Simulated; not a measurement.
# GdAs2O4I, a composed functional: a self-consistent calculation at fixed positions

Program: an electronic-structure code (development build), plane waves with its own PAW datasets. The cell is a known structure type with other elements put in, then strained and with its atoms displaced. It was generated, and needn't be a real material.

## Input

Lengths are in Å, energies in eV and positions fractional. Keys for the starting density, mixing and convergence are left out.

```yaml
crystal:
  lattice:
    - [3.782938, 0.047189, 0.030336]
    - [0.047189, 3.834133, -0.002595]
    - [0.074015, -0.006332, 9.308904]
  atoms:
    - { symbol: Gd, position: [0.029424, 0.964997, 0.013151] }
    - { symbol: As, position: [0.47852, 0.522276, 0.734776] }
    - { symbol: As, position: [0.528115, 0.502653, 0.258284] }
    - { symbol: O, position: [0.471079, 0.968237, 0.862067] }
    - { symbol: O, position: [0.003116, 0.494655, 0.860138] }
    - { symbol: O, position: [0.46228, 0.964662, 0.148532] }
    - { symbol: O, position: [0.961774, 0.483888, 0.121803] }
    - { symbol: I, position: [0.988477, 0.045064, 0.502014] }
kpoints:
  mp_grid: { grid: [5, 5, 2], shift: [0.5, 0.5, 0.0] }
magnetization:
  spin_polarized: false
scf:
  occupations: { method: fermi_dirac }
  lower_state_search: standard
hamiltonian:
  pseudopotentials: { kind: paw }
  xc: { exchange: r2scan, correlation: pbesol }
basis:
  ecutwfc: 500
```

## Result

- Free energy: -28907.5946 eV per cell, -3613.4493 eV per atom (its zero depends on the PAW datasets)
- Energy extrapolated to zero smearing: -28907.5208 eV per cell
- Valence electrons: 89
- k-points at the start of the run: 26
- Spin: not polarised

Electrons near each atom are the smooth valence density's integral over a sphere (radii in Å: Gd 1.40, As 1.40, O 0.95, I 1.40). The spheres may overlap, only waves up to 11 Å⁻¹ are summed, and the values aren't ionic charges.

| Atom | Electrons |
|---|---|
| Gd 1 | 16.13 |
| As 2 | 13.53 |
| As 3 | 13.61 |
| O 4 | 5.66 |
| O 5 | 5.63 |
| O 6 | 5.72 |
| O 7 | 5.73 |
| I 8 | 15.08 |

Long-wave Fourier components of the smooth valence density, as its integral over the cell times exp(-iG·r), in electrons:

| h k l | d, Å | Re | Im |
|---|---|---|---|
| 0 0 1 | 9.308 | 13.8 | -0.97 |
| 0 0 2 | 4.654 | -0.16 | -3.52 |
| 0 1 0 | 3.833 | 1.39 | 2.51 |
| 1 0 0 | 3.782 | 2.31 | -1.95 |
| 0 1 -1 | 3.546 | 2.69 | 7.75 |
| 0 1 1 | 3.542 | 0.39 | 5.24 |
| 1 0 1 | 3.523 | 6.21 | -3.64 |
| 1 0 -1 | 3.484 | -1.22 | -3.18 |
| 0 0 3 | 3.103 | -10.9 | -2.36 |
| 0 1 -2 | 2.961 | 37.1 | -1.56 |
| 1 0 2 | 2.958 | 40.6 | -2.23 |
| 0 1 2 | 2.956 | 37.7 | -3.24 |
| 1 0 -2 | 2.912 | 39.6 | 0.18 |
| 1 1 0 | 2.726 | 21.0 | -8.36 |

This state isn't known to be the ground state.
